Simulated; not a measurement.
# P8V2, PBE: a self-consistent calculation at fixed positions

Program: an electronic-structure code (development build), plane waves with its own PAW datasets. The cell matches entry 1536132 of the Crystallography Open Database, at 1.026 times its volume per atom.

## Input

Lengths are in Å, energies in eV and positions fractional. Keys for the starting density, mixing and convergence are left out.

```yaml
crystal:
  lattice:
    - [5.303524, 0.0, 0.0]
    - [2.651762, -5.545052, 0.0]
    - [2.112122, 0.0, -5.539797]
  atoms:
    - { symbol: P, position: [0.49914, 0.55312, 0.8114] }
    - { symbol: P, position: [0.94774, 0.55312, 0.6886] }
    - { symbol: P, position: [0.50086, 0.44688, 0.1886] }
    - { symbol: P, position: [0.05226, 0.44688, 0.3114] }
    - { symbol: V, position: [0.06271, 0.87458, 0.75] }
    - { symbol: V, position: [0.93729, 0.12542, 0.25] }
    - { symbol: P, position: [0.36728, 0.81884, 0.322] }
    - { symbol: P, position: [0.81388, 0.81884, 0.178] }
    - { symbol: P, position: [0.63272, 0.18116, 0.678] }
    - { symbol: P, position: [0.18612, 0.18116, 0.822] }
kpoints:
  mp_grid: { grid: [4, 3, 3], shift: [0.5, 0.5, 0.0] }
magnetization:
  spin_polarized: false
scf:
  occupations: { method: fermi_dirac }
  lower_state_search: "off"
hamiltonian:
  pseudopotentials: { kind: paw }
  xc: pbe
basis:
  ecutwfc: 420
```

## Result

- Free energy: -11874.0172 eV per cell, -1187.4017 eV per atom (its zero depends on the PAW datasets)
- Energy extrapolated to zero smearing: -11873.9361 eV per cell
- Valence electrons: 66
- k-points at the start of the run: 18
- Spin: not polarised

Electrons near each atom are the smooth valence density's integral over a sphere (radii in Å: P 1.39, V 1.40). The spheres may overlap, only waves up to 11 Å⁻¹ are summed, and the values aren't ionic charges.

| Atom | Electrons |
|---|---|
| P 1 | 4.88 |
| P 2 | 4.88 |
| P 3 | 4.88 |
| P 4 | 4.88 |
| V 5 | 12.50 |
| V 6 | 12.50 |
| P 7 | 4.80 |
| P 8 | 4.80 |
| P 9 | 4.80 |
| P 10 | 4.80 |

Long-wave Fourier components of the smooth valence density, as its integral over the cell times exp(-iG·r), in electrons:

| h k l | d, Å | Re | Im |
|---|---|---|---|
| 0 1 0 | 5.545 | 8.28 | 0.00 |
| 1 0 0 | 4.524 | 17.3 | 0.00 |
| 1 1 0 | 4.524 | 17.3 | 0.00 |
| 1 0 1 | 4.245 | 5.54 | 0.00 |
| 1 1 1 | 4.245 | -5.54 | 0.00 |
| 0 1 1 | 3.919 | -8.42 | 0.00 |
| 0 1 -1 | 3.919 | 8.42 | 0.00 |
| 1 0 -1 | 3.051 | -6.97 | 0.00 |
| 1 1 -1 | 3.051 | 6.97 | 0.00 |
| 1 2 0 | 2.963 | 6.80 | 0.00 |
| 1 -1 0 | 2.963 | 6.80 | 0.00 |
| 1 2 1 | 2.880 | -21.5 | 0.00 |
| 1 -1 1 | 2.880 | 21.5 | 0.00 |
| 1 0 2 | 2.803 | -9.64 | 0.00 |

This state isn't known to be the ground state.
